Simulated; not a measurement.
# Cd2Bi2Ca, r2SCAN: a self-consistent calculation at fixed positions

Program: an electronic-structure code (development build), plane waves with its own PAW datasets. The cell is a known structure type with other elements put in, then strained and with its atoms displaced. It was generated, and needn't be a real material.

## Input

Lengths are in Å, energies in eV and positions fractional. Keys for the starting density, mixing and convergence are left out.

```yaml
crystal:
  lattice:
    - [2.352006, 4.069761, 0.032595]
    - [-2.382999, 4.087655, 0.023885]
    - [0.014233, 0.053287, 7.626089]
  atoms:
    - { symbol: Cd, position: [0.323277, 0.345024, 0.630294] }
    - { symbol: Cd, position: [0.670189, 0.657057, 0.371114] }
    - { symbol: Bi, position: [0.298139, 0.353708, 0.240195] }
    - { symbol: Bi, position: [0.675423, 0.672482, 0.764837] }
    - { symbol: Ca, position: [0.991874, 0.011457, 0.997005] }
kpoints:
  mp_grid: { grid: [5, 5, 3], shift: [0.5, 0.0, 0.5] }
magnetization:
  spin_polarized: false
scf:
  occupations: { method: cold, width: 0.0212 }
  lower_state_search: "off"
hamiltonian:
  pseudopotentials: { kind: paw }
  xc: r2scan
basis:
  ecutwfc: 500
```

## Result

- Free energy: -43182.1986 eV per cell, -8636.4397 eV per atom (its zero depends on the PAW datasets)
- Energy extrapolated to zero smearing: -43182.1986 eV per cell
- Valence electrons: 80
- k-points at the start of the run: 38
- Spin: not polarised

Electrons near each atom are the smooth valence density's integral over a sphere (radii in Å: Cd 1.40, Bi 1.40, Ca 1.40). The spheres may overlap, only waves up to 11 Å⁻¹ are summed, and the values aren't ionic charges.

| Atom | Electrons |
|---|---|
| Cd 1 | 18.72 |
| Cd 2 | 18.73 |
| Bi 3 | 13.05 |
| Bi 4 | 13.05 |
| Ca 5 | 8.36 |

Long-wave Fourier components of the smooth valence density, as its integral over the cell times exp(-iG·r), in electrons:

| h k l | d, Å | Re | Im |
|---|---|---|---|
| 0 0 1 | 7.625 | -14.7 | 0.24 |
| 0 1 0 | 4.109 | -22.1 | 0.56 |
| 1 0 0 | 4.082 | -15.6 | -0.61 |
| 1 1 0 | 4.078 | -20.4 | -0.37 |
| 0 0 2 | 3.813 | -14.8 | 0.89 |
| 0 1 1 | 3.623 | 19.2 | 0.98 |
| 1 1 1 | 3.617 | 11.7 | -0.33 |
| 1 0 1 | 3.614 | 17.1 | -0.31 |
| 0 1 -1 | 3.611 | 14.8 | -1.56 |
| 1 0 -1 | 3.583 | 13.3 | 1.62 |
| 1 1 -1 | 3.576 | 19.0 | 0.01 |
| 1 1 2 | 2.805 | 38.7 | -0.10 |
| 1 0 2 | 2.800 | -13.4 | 0.38 |
| 0 1 2 | 2.800 | -9.32 | -0.54 |

This state isn't known to be the ground state.
